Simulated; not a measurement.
# TeIBi, r2SCAN: a self-consistent calculation at fixed positions

Program: an electronic-structure code (development build), plane waves with its own PAW datasets. The cell is strained, with displaced atoms. It was generated, and needn't be a real material.

## Input

Lengths are in Å, energies in eV and positions fractional. Keys for the starting density, mixing and convergence are left out.

```yaml
crystal:
  lattice:
    - [4.465401, -0.001918, -0.004328]
    - [-2.234362, 3.869574, -0.00332]
    - [-0.006806, -0.009959, 7.050253]
  atoms:
    - { symbol: Te, position: [0.654088, 0.328787, 0.432314] }
    - { symbol: I, position: [0.353321, 0.675133, 0.729174] }
    - { symbol: Bi, position: [0.994818, 0.970801, 0.012675] }
kpoints:
  mp_grid: { grid: [5, 5, 3], shift: [0.0, 0.5, 0.0] }
magnetization:
  spin_polarized: false
scf:
  occupations: { method: methfessel_paxton, width: 0.1301 }
  lower_state_search: "off"
hamiltonian:
  pseudopotentials: { kind: paw }
  xc: r2scan
basis:
  ecutwfc: 500
```

## Result

- Free energy: -26932.4398 eV per cell, -8977.4799 eV per atom (its zero depends on the PAW datasets)
- Energy extrapolated to zero smearing: -26932.4398 eV per cell
- Valence electrons: 48
- k-points at the start of the run: 38
- Spin: not polarised

Electrons near each atom are the smooth valence density's integral over a sphere (radii in Å: Te 1.40, I 1.40, Bi 1.40). The spheres may overlap, only waves up to 11 Å⁻¹ are summed, and the values aren't ionic charges.

| Atom | Electrons |
|---|---|
| Te 1 | 13.92 |
| I 2 | 14.95 |
| Bi 3 | 12.57 |

Long-wave Fourier components of the smooth valence density, as the integral over the cell of the density times exp(-iG·r), in electrons:

| h k l | d, Å | Re | Im |
|---|---|---|---|
| 0 0 1 | 7.050 | -2.12 | 8.03 |
| 1 -1 0 | 3.869 | -0.73 | -0.66 |
| 0 1 0 | 3.869 | -1.23 | 2.60 |
| 1 0 0 | 3.866 | -3.89 | -0.02 |
| 0 0 2 | 3.525 | 5.00 | 3.74 |
| 0 1 -1 | 3.396 | 27.2 | 12.3 |
| 1 0 -1 | 3.394 | 2.67 | -1.41 |
| 1 -1 -1 | 3.392 | 27.4 | 9.31 |
| 1 -1 1 | 3.391 | -0.21 | 2.24 |
| 0 1 1 | 3.388 | 0.32 | 4.98 |
| 1 0 1 | 3.385 | 27.2 | -11.2 |
| 0 1 -2 | 2.609 | 0.17 | -8.28 |
| 1 0 -2 | 2.609 | 15.5 | 14.6 |
| 1 -1 -2 | 2.606 | 0.47 | -10.6 |

This state isn't known to be the ground state.
